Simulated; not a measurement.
# Te4Na4La4, PBE with spin-orbit coupling: a self-consistent calculation at fixed positions

Program: an electronic-structure code (development build), plane waves with its own PAW datasets. The cell is a known structure type with other elements put in, at an estimated volume. It was generated, and needn't be a real material.

## Input

Lengths are in Å, energies in eV and positions fractional. Keys for the starting density, mixing and convergence are left out.

```yaml
crystal:
  lattice:
    - [8.370286, 0.0, 0.0]
    - [0.0, 5.000543, 0.0]
    - [0.0, 0.0, 9.09052]
  atoms:
    - { symbol: Te, position: [0.2486, 0.25, 0.8934] }
    - { symbol: Te, position: [0.2514, 0.75, 0.3934] }
    - { symbol: Te, position: [0.7486, 0.25, 0.6066] }
    - { symbol: Te, position: [0.7514, 0.75, 0.1066] }
    - { symbol: Na, position: [0.0134, 0.25, 0.1947] }
    - { symbol: Na, position: [0.4866, 0.75, 0.6947] }
    - { symbol: Na, position: [0.5134, 0.25, 0.3053] }
    - { symbol: Na, position: [0.9866, 0.75, 0.8053] }
    - { symbol: La, position: [0.1567, 0.25, 0.5751] }
    - { symbol: La, position: [0.3433, 0.75, 0.0751] }
    - { symbol: La, position: [0.6567, 0.25, 0.9249] }
    - { symbol: La, position: [0.8433, 0.75, 0.4249] }
kpoints:
  mp_grid: { grid: [2, 4, 2], shift: [0.5, 0.0, 0.5] }
magnetization:
  noncollinear: true
  spin_orbit: true
scf:
  occupations: { method: fermi_dirac }
hamiltonian:
  pseudopotentials: { kind: paw_fr }
  xc: pbe
basis:
  ecutwfc: 420
```

## Result

- Free energy: -58906.0586 eV per cell, -4908.8382 eV per atom (its zero depends on the PAW datasets)
- Energy extrapolated to zero smearing: -58905.8457 eV per cell
- Valence electrons: 144
- k-points at the start of the run: 3
- Spin: spinor wavefunctions, with every site's spin moment under 0.01 μB

Electrons near each atom are the smooth valence density's integral over a sphere (radii in Å: Te 1.40, Na 1.40, La 1.40). The spheres may overlap, only waves up to 11 Å⁻¹ are summed, and the values aren't ionic charges.

| Atom | Electrons |
|---|---|
| Te 1 | 14.25 |
| Te 2 | 14.25 |
| Te 3 | 14.25 |
| Te 4 | 14.25 |
| Na 5 | 8.28 |
| Na 6 | 8.28 |
| Na 7 | 8.28 |
| Na 8 | 8.28 |
| La 9 | 8.30 |
| La 10 | 8.30 |
| La 11 | 8.30 |
| La 12 | 8.30 |

Long-wave Fourier components of the smooth valence density, as its integral over the cell times exp(-iG·r), in electrons:

| h k l | d, Å | Re | Im |
|---|---|---|---|
| 1 0 1 | 6.158 | -5.25 | 0.00 |
| 1 0 -1 | 6.158 | -5.25 | 0.00 |
| 0 0 2 | 4.545 | 3.83 | 0.00 |
| 0 1 1 | 4.381 | 13.7 | 0.00 |
| 0 1 -1 | 4.381 | -13.7 | 0.00 |
| 2 0 0 | 4.185 | -27.9 | 0.00 |
| 1 0 2 | 3.994 | 27.7 | 0.00 |
| 1 0 -2 | 3.994 | -27.7 | 0.00 |
| 1 1 1 | 3.882 | -19.7 | 0.00 |
| 1 1 -1 | 3.882 | -19.7 | 0.00 |
| 1 -1 1 | 3.882 | 19.7 | 0.00 |
| 1 -1 -1 | 3.882 | 19.7 | 0.00 |
| 2 0 1 | 3.802 | 5.45 | 0.00 |
| 2 0 -1 | 3.802 | -5.45 | 0.00 |

This state isn't known to be the ground state.
